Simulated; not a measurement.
# Mn2Te4Sn2, PBE: a self-consistent calculation at fixed positions

Program: an electronic-structure code (development build), plane waves with its own PAW datasets. The cell is a known structure type with other elements put in, at an estimated volume. It was generated, and needn't be a real material.

## Input

Lengths are in Å, energies in eV and positions fractional. Keys for the starting density, mixing and convergence are left out.

```yaml
crystal:
  lattice:
    - [0.0, 6.14181503, 0.0]
    - [6.14181503, 0.0, 0.0]
    - [3.07090702, 3.07090702, -6.14480191]
  atoms:
    - { symbol: Mn, position: [0.0, 0.0, 0.0], spin: 4.5, spin_axis: [0.31694, 0.70524, -0.63419] }
    - { symbol: Mn, position: [0.75, 0.25, 0.5], spin: 4.5, spin_axis: [-0.4448, 0.10014, 0.89002] }
    - { symbol: Te, position: [0.375, 0.35, 0.75] }
    - { symbol: Te, position: [0.65, 0.125, 0.25] }
    - { symbol: Te, position: [0.875, 0.9, 0.75] }
    - { symbol: Te, position: [0.1, 0.625, 0.25] }
    - { symbol: Sn, position: [0.5, 0.5, 0.0] }
    - { symbol: Sn, position: [0.25, 0.75, 0.5] }
kpoints:
  mp_grid: { grid: [4, 4, 3], shift: [0.5, 0.5, 0.0] }
magnetization:
  noncollinear: true
  spin_orbit: false
scf:
  occupations: { method: fermi_dirac, width: 0.0173 }
hamiltonian:
  pseudopotentials: { kind: paw }
  xc: pbe
basis:
  ecutwfc: 420
```

## Result

- Free energy: -47764.1746 eV per cell, -5970.5218 eV per atom (its zero depends on the PAW datasets)
- Energy extrapolated to zero smearing: -47764.1733 eV per cell
- Valence electrons: 122
- k-points at the start of the run: 16
- Spin: spinor wavefunctions
- Total spin moment of the cell: about (0.0, 0.0, 0.0) μB

Electrons near each atom are the smooth valence density's integral over a sphere (radii in Å: Mn 1.40, Te 1.40, Sn 1.40). The spheres may overlap, only waves up to 11 Å⁻¹ are summed, and the values aren't ionic charges. The spin moments are the program's own, under a smooth weight round each atom that overlaps its neighbours', so an atom can show some of a neighbour's spin and they needn't add up to the total.

| Atom | Electrons | Spin moment (x, y, z), μB |
|---|---|---|
| Mn 1 | 14.37 | 1.40, 1.11, -2.79 |
| Mn 2 | 14.37 | -1.40, -1.11, 2.79 |
| Te 3 | 14.31 | 0.00, 0.00, 0.00 |
| Te 4 | 14.31 | 0.00, 0.00, 0.00 |
| Te 5 | 14.31 | 0.00, 0.00, 0.00 |
| Te 6 | 14.31 | 0.00, 0.00, 0.00 |
| Sn 7 | 12.36 | 0.00, 0.00, 0.00 |
| Sn 8 | 12.36 | 0.00, 0.00, 0.00 |

Long-wave Fourier components of the smooth valence density, as its integral over the cell times exp(-iG·r), in electrons:

| h k l | d, Å | Re | Im |
|---|---|---|---|
| 0 1 0 | 5.494 | 4.69 | -4.69 |
| 0 1 1 | 5.494 | 4.69 | 4.69 |
| 1 0 0 | 5.494 | 4.69 | 4.69 |
| 1 0 1 | 5.494 | 4.69 | -4.69 |
| 1 1 2 | 3.547 | 41.2 | -42.4 |
| 1 1 0 | 3.547 | 41.2 | 42.4 |
| 1 -1 1 | 3.547 | 41.2 | 42.4 |
| 1 -1 -1 | 3.547 | 41.2 | -42.4 |
| 0 1 2 | 3.408 | -0.14 | 0.14 |
| 1 0 2 | 3.408 | -0.14 | -0.14 |
| 0 1 -1 | 3.408 | -0.14 | -0.14 |
| 1 0 -1 | 3.408 | -0.14 | 0.14 |
| 0 0 2 | 3.072 | -0.62 | -0.01 |
| 0 2 1 | 3.071 | 0.33 | 0.00 |

This state isn't known to be the ground state.
